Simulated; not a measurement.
# C2Dy, PBEsol: a self-consistent calculation at fixed positions

Program: an electronic-structure code (development build), plane waves with its own PAW datasets. The cell is a known structure type with other elements put in, at an estimated volume. It was generated, and needn't be a real material.

## Input

Lengths are in Å, energies in eV and positions fractional. Keys for the starting density, mixing and convergence are left out.

```yaml
crystal:
  lattice:
    - [0.0, 3.608776, 0.0]
    - [3.608776, 0.0, 0.0]
    - [1.804388, 1.804388, -3.044598]
  atoms:
    - { symbol: C, position: [0.396, 0.396, 0.208] }
    - { symbol: C, position: [0.604, 0.604, 0.792] }
    - { symbol: Dy, position: [0.0, 0.0, 0.0] }
kpoints:
  mp_grid: { grid: [6, 6, 6], shift: [0.0, 0.0, 0.0] }
magnetization:
  spin_polarized: false
scf:
  occupations: { method: fermi_dirac }
  lower_state_search: "off"
hamiltonian:
  pseudopotentials: { kind: paw }
  xc: pbesol
basis:
  ecutwfc: 420
```

## Result

- Free energy: -10986.8945 eV per cell, -3662.2982 eV per atom (its zero depends on the PAW datasets)
- Energy extrapolated to zero smearing: -10986.5514 eV per cell
- Valence electrons: 28
- k-points at the start of the run: 30
- Spin: not polarised

Electrons near each atom are the smooth valence density's integral over a sphere (radii in Å: C 1.06, Dy 1.40). The spheres may overlap, only waves up to 11 Å⁻¹ are summed, and the values aren't ionic charges.

| Atom | Electrons |
|---|---|
| C 1 | 4.30 |
| C 2 | 4.30 |
| Dy 3 | 18.00 |

Long-wave Fourier components of the smooth valence density, as its integral over the cell times exp(-iG·r), in electrons:

| h k l | d, Å | Re | Im |
|---|---|---|---|
| 0 1 0 | 3.104 | 9.09 | 0.00 |
| 0 1 1 | 3.104 | 9.09 | 0.00 |
| 1 0 0 | 3.104 | 9.09 | 0.00 |
| 1 0 1 | 3.104 | 9.09 | 0.00 |
| 0 0 1 | 3.045 | 13.8 | 0.00 |
| 1 1 1 | 2.552 | 15.1 | 0.00 |
| 1 -1 0 | 2.552 | 15.1 | 0.00 |
| 1 1 0 | 1.956 | 8.99 | 0.00 |
| 1 1 2 | 1.956 | 8.99 | 0.00 |
| 1 -1 1 | 1.956 | 8.99 | 0.00 |
| 1 -1 -1 | 1.956 | 8.99 | 0.00 |
| 0 2 1 | 1.804 | 9.42 | 0.00 |
| 2 0 1 | 1.804 | 9.42 | 0.00 |
| 0 1 2 | 1.769 | 7.80 | 0.00 |

This state isn't known to be the ground state.
